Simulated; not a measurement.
# RbCd4P3, LDA: a self-consistent calculation at fixed positions

Program: an electronic-structure code (development build), plane waves with its own PAW datasets. The cell is a known structure type with other elements put in, then strained and with its atoms displaced. It was generated, and needn't be a real material.

## Input

Lengths are in Å, energies in eV and positions fractional. Keys for the starting density, mixing and convergence are left out.

```yaml
crystal:
  lattice:
    - [4.277992, 0.004137, 0.004291]
    - [0.004137, 4.264315, 0.001615]
    - [0.010644, 0.004005, 10.618703]
  atoms:
    - { symbol: Rb, position: [0.000531, 0.006896, 0.498946] }
    - { symbol: Cd, position: [0.995403, 0.503711, 0.159021] }
    - { symbol: Cd, position: [0.488355, 0.005582, 0.150791] }
    - { symbol: Cd, position: [0.994888, 0.512037, 0.846075] }
    - { symbol: Cd, position: [0.503483, 0.000803, 0.850698] }
    - { symbol: P, position: [0.502488, 0.515436, 0.287633] }
    - { symbol: P, position: [0.496248, 0.508508, 0.716915] }
    - { symbol: P, position: [0.003757, 0.002793, 0.002143] }
kpoints:
  mp_grid: { grid: [4, 4, 2], shift: [0.5, 0.5, 0.0] }
magnetization:
  spin_polarized: false
scf:
  occupations: { method: fermi_dirac }
  lower_state_search: "off"
hamiltonian:
  pseudopotentials: { kind: paw }
  xc: lda
basis:
  ecutwfc: 420
```

## Result

- Free energy: -37821.4192 eV per cell, -4727.6774 eV per atom (its zero depends on the PAW datasets)
- Energy extrapolated to zero smearing: -37821.4190 eV per cell
- Valence electrons: 104
- k-points at the start of the run: 16
- Spin: not polarised

Electrons near each atom are the smooth valence density's integral over a sphere (radii in Å: Rb 1.40, Cd 1.40, P 1.39). The spheres may overlap, only waves up to 11 Å⁻¹ are summed, and the values aren't ionic charges.

| Atom | Electrons |
|---|---|
| Rb 1 | 7.42 |
| Cd 2 | 18.91 |
| Cd 3 | 18.91 |
| Cd 4 | 18.91 |
| Cd 5 | 18.91 |
| P 6 | 4.48 |
| P 7 | 4.49 |
| P 8 | 4.60 |

Long-wave Fourier components of the smooth valence density, as its integral over the cell times exp(-iG·r), in electrons:

| h k l | d, Å | Re | Im |
|---|---|---|---|
| 0 0 1 | 10.619 | 38.3 | -0.54 |
| 0 0 2 | 5.309 | -20.4 | 0.71 |
| 1 0 0 | 4.278 | 2.64 | 0.04 |
| 0 1 0 | 4.264 | 2.66 | 1.11 |
| 1 0 1 | 3.971 | -3.53 | -0.30 |
| 1 0 -1 | 3.965 | -1.27 | 0.33 |
| 0 1 1 | 3.958 | -1.26 | 0.72 |
| 0 1 -1 | 3.956 | 0.60 | 0.46 |
| 0 0 3 | 3.540 | -56.8 | 1.47 |
| 1 0 2 | 3.334 | 7.36 | -0.02 |
| 1 0 -2 | 3.328 | 10.1 | -0.27 |
| 0 1 2 | 3.326 | 11.8 | -1.22 |
| 0 1 -2 | 3.324 | 14.1 | -0.54 |
| 1 1 0 | 3.023 | -44.3 | -0.18 |

This state isn't known to be the ground state.
